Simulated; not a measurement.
# Ru2Mg8Ca2, r2SCAN: a self-consistent calculation at fixed positions

Program: an electronic-structure code (development build), plane waves with its own PAW datasets. The cell is a known structure type with other elements put in, at an estimated volume. It was generated, and needn't be a real material.

## Input

Lengths are in Å, energies in eV and positions fractional. Keys for the starting density, mixing and convergence are left out.

```yaml
crystal:
  lattice:
    - [3.976604, 0.0, 0.0]
    - [1.988302, -7.476576, 0.0]
    - [0.0, 0.0, -6.590627]
  atoms:
    - { symbol: Ru, position: [0.776, 0.448, 0.75] }
    - { symbol: Ru, position: [0.224, 0.552, 0.25] }
    - { symbol: Mg, position: [0.927, 0.146, 0.75] }
    - { symbol: Mg, position: [0.073, 0.854, 0.25] }
    - { symbol: Mg, position: [0.5, 0.0, 0.0] }
    - { symbol: Mg, position: [0.5, 0.0, 0.5] }
    - { symbol: Ca, position: [0.118, 0.764, 0.75] }
    - { symbol: Ca, position: [0.882, 0.236, 0.25] }
    - { symbol: Mg, position: [0.3154, 0.3692, 0.953] }
    - { symbol: Mg, position: [0.6846, 0.6308, 0.453] }
    - { symbol: Mg, position: [0.6846, 0.6308, 0.047] }
    - { symbol: Mg, position: [0.3154, 0.3692, 0.547] }
kpoints:
  mp_grid: { grid: [5, 3, 3], shift: [0.5, 0.0, 0.0] }
magnetization:
  spin_polarized: false
scf:
  occupations: { method: fermi_dirac }
  lower_state_search: "off"
hamiltonian:
  pseudopotentials: { kind: paw }
  xc: r2scan
basis:
  ecutwfc: 500
```

## Result

- Free energy: -30829.6331 eV per cell, -2569.1361 eV per atom (its zero depends on the PAW datasets)
- Energy extrapolated to zero smearing: -30829.5440 eV per cell
- Valence electrons: 132
- k-points at the start of the run: 16
- Spin: not polarised

Electrons near each atom are the smooth valence density's integral over a sphere (radii in Å: Ru 1.40, Mg 1.40, Ca 1.40). The spheres may overlap, only waves up to 11 Å⁻¹ are summed, and the values aren't ionic charges.

| Atom | Electrons |
|---|---|
| Ru 1 | 15.67 |
| Ru 2 | 15.67 |
| Mg 3 | 9.49 |
| Mg 4 | 9.49 |
| Mg 5 | 9.17 |
| Mg 6 | 9.17 |
| Ca 7 | 8.66 |
| Ca 8 | 8.66 |
| Mg 9 | 9.66 |
| Mg 10 | 9.66 |
| Mg 11 | 9.66 |
| Mg 12 | 9.66 |

Long-wave Fourier components of the smooth valence density, as its integral over the cell times exp(-iG·r), in electrons:

| h k l | d, Å | Re | Im |
|---|---|---|---|
| 0 1 0 | 7.477 | -21.9 | 0.00 |
| 0 1 1 | 4.944 | 14.0 | 0.00 |
| 0 1 -1 | 4.944 | -14.0 | 0.00 |
| 1 0 0 | 3.843 | -0.39 | 0.00 |
| 1 1 0 | 3.843 | -0.39 | 0.00 |
| 0 2 0 | 3.738 | 14.7 | 0.00 |
| 1 0 1 | 3.320 | -11.5 | 0.00 |
| 1 0 -1 | 3.320 | 11.5 | 0.00 |
| 1 1 1 | 3.320 | 11.5 | 0.00 |
| 1 1 -1 | 3.320 | -11.5 | 0.00 |
| 0 0 2 | 3.295 | -8.78 | 0.00 |
| 0 2 1 | 3.252 | -9.28 | 0.00 |
| 0 2 -1 | 3.252 | 9.28 | 0.00 |
| 1 2 0 | 3.108 | -0.95 | 0.00 |

This state isn't known to be the ground state.
